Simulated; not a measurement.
# NaScTe2, PBE: a self-consistent calculation at fixed positions

Program: an electronic-structure code (development build), plane waves with its own PAW datasets. The cell is strained, with displaced atoms. It was generated, and needn't be a real material.

## Input

Lengths are in Å, energies in eV and positions fractional. Keys for the starting density, mixing and convergence are left out.

```yaml
crystal:
  lattice:
    - [4.359532, 0.073738, 0.029746]
    - [-2.115907, 3.720599, -0.050459]
    - [-2.105553, 1.142509, 7.724329]
  atoms:
    - { symbol: Na, position: [0.988739, 0.012693, 0.993819] }
    - { symbol: Sc, position: [0.491035, 0.50382, 0.503956] }
    - { symbol: Te, position: [0.235642, 0.761217, 0.713603] }
    - { symbol: Te, position: [0.747512, 0.231526, 0.285642] }
kpoints:
  mp_grid: { grid: [5, 5, 3], shift: [0.5, 0.5, 0.5] }
magnetization:
  spin_polarized: false
scf:
  occupations: { method: fermi_dirac }
  lower_state_search: "off"
hamiltonian:
  pseudopotentials: { kind: paw }
  xc: pbe
basis:
  ecutwfc: 420
```

## Result

- Free energy: -17586.8278 eV per cell, -4396.7070 eV per atom (its zero depends on the PAW datasets)
- Energy extrapolated to zero smearing: -17586.8274 eV per cell
- Valence electrons: 52
- k-points at the start of the run: 38
- Spin: not polarised

Electrons near each atom are the smooth valence density's integral over a sphere (radii in Å: Na 1.40, Sc 1.40, Te 1.40). The spheres may overlap, only waves up to 11 Å⁻¹ are summed, and the values aren't ionic charges.

| Atom | Electrons |
|---|---|
| Na 1 | 8.16 |
| Sc 2 | 9.33 |
| Te 3 | 14.20 |
| Te 4 | 14.17 |

Long-wave Fourier components of the smooth valence density, as its integral over the cell times exp(-iG·r), in electrons:

| h k l | d, Å | Re | Im |
|---|---|---|---|
| 0 0 1 | 7.749 | -8.03 | 0.54 |
| 0 0 2 | 3.875 | -5.88 | 0.10 |
| 1 0 0 | 3.777 | 0.63 | 0.13 |
| 0 1 0 | 3.719 | 1.90 | -0.34 |
| 1 -1 -1 | 3.656 | 2.00 | 0.10 |
| 1 0 -1 | 3.631 | -7.25 | -0.28 |
| 1 -1 0 | 3.561 | -7.37 | 1.00 |
| 0 1 1 | 3.554 | -7.26 | -1.18 |
| 1 0 1 | 3.200 | 32.5 | 2.01 |
| 0 1 -1 | 3.182 | 32.0 | -0.42 |
| 1 -1 -2 | 3.100 | 31.3 | 1.78 |
| 1 0 -2 | 2.951 | 7.96 | -0.33 |
| 1 -1 1 | 2.933 | 6.77 | 1.10 |
| 0 1 2 | 2.894 | 6.91 | 0.61 |

This state isn't known to be the ground state.
